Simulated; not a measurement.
# Ta2O9CaBa3, PBEsol: a self-consistent calculation at fixed positions

Program: an electronic-structure code (development build), plane waves with its own PAW datasets. The cell is a known structure type with other elements put in, at an estimated volume, with no exact symmetry. It was generated, and needn't be a real material.

## Input

Lengths are in Å, energies in eV and positions fractional. Keys for the starting density, mixing and convergence are left out.

```yaml
crystal:
  lattice:
    - [2.87594518, 4.98844289, -0.0166255]
    - [-2.88058342, 4.99112093, -0.00421388]
    - [-0.01558244, -0.01510553, 7.2053497]
  atoms:
    - { symbol: Ta, position: [0.359642, 0.33374, 0.160447] }
    - { symbol: Ta, position: [0.669313, 0.681835, 0.838536] }
    - { symbol: O, position: [0.116873, 0.701962, 0.327587] }
    - { symbol: O, position: [0.139371, 0.193078, 0.311878] }
    - { symbol: O, position: [0.662913, 0.152465, 0.316091] }
    - { symbol: O, position: [0.864146, 0.347787, 0.669437] }
    - { symbol: O, position: [0.329197, 0.862857, 0.662282] }
    - { symbol: O, position: [0.862806, 0.819716, 0.686967] }
    - { symbol: Ca, position: [0.016189, 0.003521, 0.514478] }
    - { symbol: Ba, position: [0.976191, 0.005236, 0.983733] }
    - { symbol: O, position: [0.490238, 0.52743, 0.026405] }
    - { symbol: O, position: [0.002623, 0.521306, 0.005461] }
    - { symbol: O, position: [0.516523, 0.006811, 0.002853] }
    - { symbol: Ba, position: [0.378266, 0.309636, 0.661552] }
    - { symbol: Ba, position: [0.670993, 0.656221, 0.328032] }
kpoints:
  mp_grid: { grid: [4, 4, 3], shift: [0.5, 0.5, 0.0] }
magnetization:
  spin_polarized: false
scf:
  occupations: { method: fermi_dirac }
  lower_state_search: "off"
hamiltonian:
  pseudopotentials: { kind: paw }
  xc: pbesol
basis:
  ecutwfc: 420
```

## Result

- Free energy: -44061.6909 eV per cell, -2937.4461 eV per atom (its zero depends on the PAW datasets)
- Energy extrapolated to zero smearing: -44061.6908 eV per cell
- Valence electrons: 120
- k-points at the start of the run: 24
- Spin: not polarised

Electrons near each atom are the smooth valence density's integral over a sphere (radii in Å: Ta 1.40, O 0.95, Ca 1.40, Ba 1.40). The spheres may overlap, only waves up to 11 Å⁻¹ are summed, and the values aren't ionic charges.

| Atom | Electrons |
|---|---|
| Ta 1 | 11.90 |
| Ta 2 | 11.57 |
| O 3 | 5.63 |
| O 4 | 5.64 |
| O 5 | 5.73 |
| O 6 | 5.68 |
| O 7 | 5.72 |
| O 8 | 5.71 |
| Ca 9 | 9.71 |
| Ba 10 | 7.45 |
| O 11 | 5.78 |
| O 12 | 5.72 |
| O 13 | 5.78 |
| Ba 14 | 7.39 |
| Ba 15 | 7.42 |

Long-wave Fourier components of the smooth valence density, as its integral over the cell times exp(-iG·r), in electrons:

| h k l | d, Å | Re | Im |
|---|---|---|---|
| 0 0 1 | 7.205 | 4.79 | -0.43 |
| 1 1 0 | 4.990 | -2.95 | 2.08 |
| 0 1 0 | 4.988 | 0.41 | 1.16 |
| 1 0 0 | 4.984 | -0.15 | 2.70 |
| 1 0 -1 | 4.110 | -1.65 | 0.25 |
| 1 1 -1 | 4.110 | -23.3 | 5.00 |
| 0 1 1 | 4.105 | -23.3 | 4.39 |
| 0 1 -1 | 4.098 | 1.67 | -1.59 |
| 1 1 1 | 4.094 | 2.17 | 2.07 |
| 1 0 1 | 4.088 | -22.9 | 4.13 |
| 0 0 2 | 3.603 | -4.08 | -3.59 |
| 1 0 -2 | 2.928 | 14.7 | -4.77 |
| 1 1 -2 | 2.927 | 0.99 | 2.20 |
| 0 1 2 | 2.923 | -4.47 | 2.58 |

This state isn't known to be the ground state.
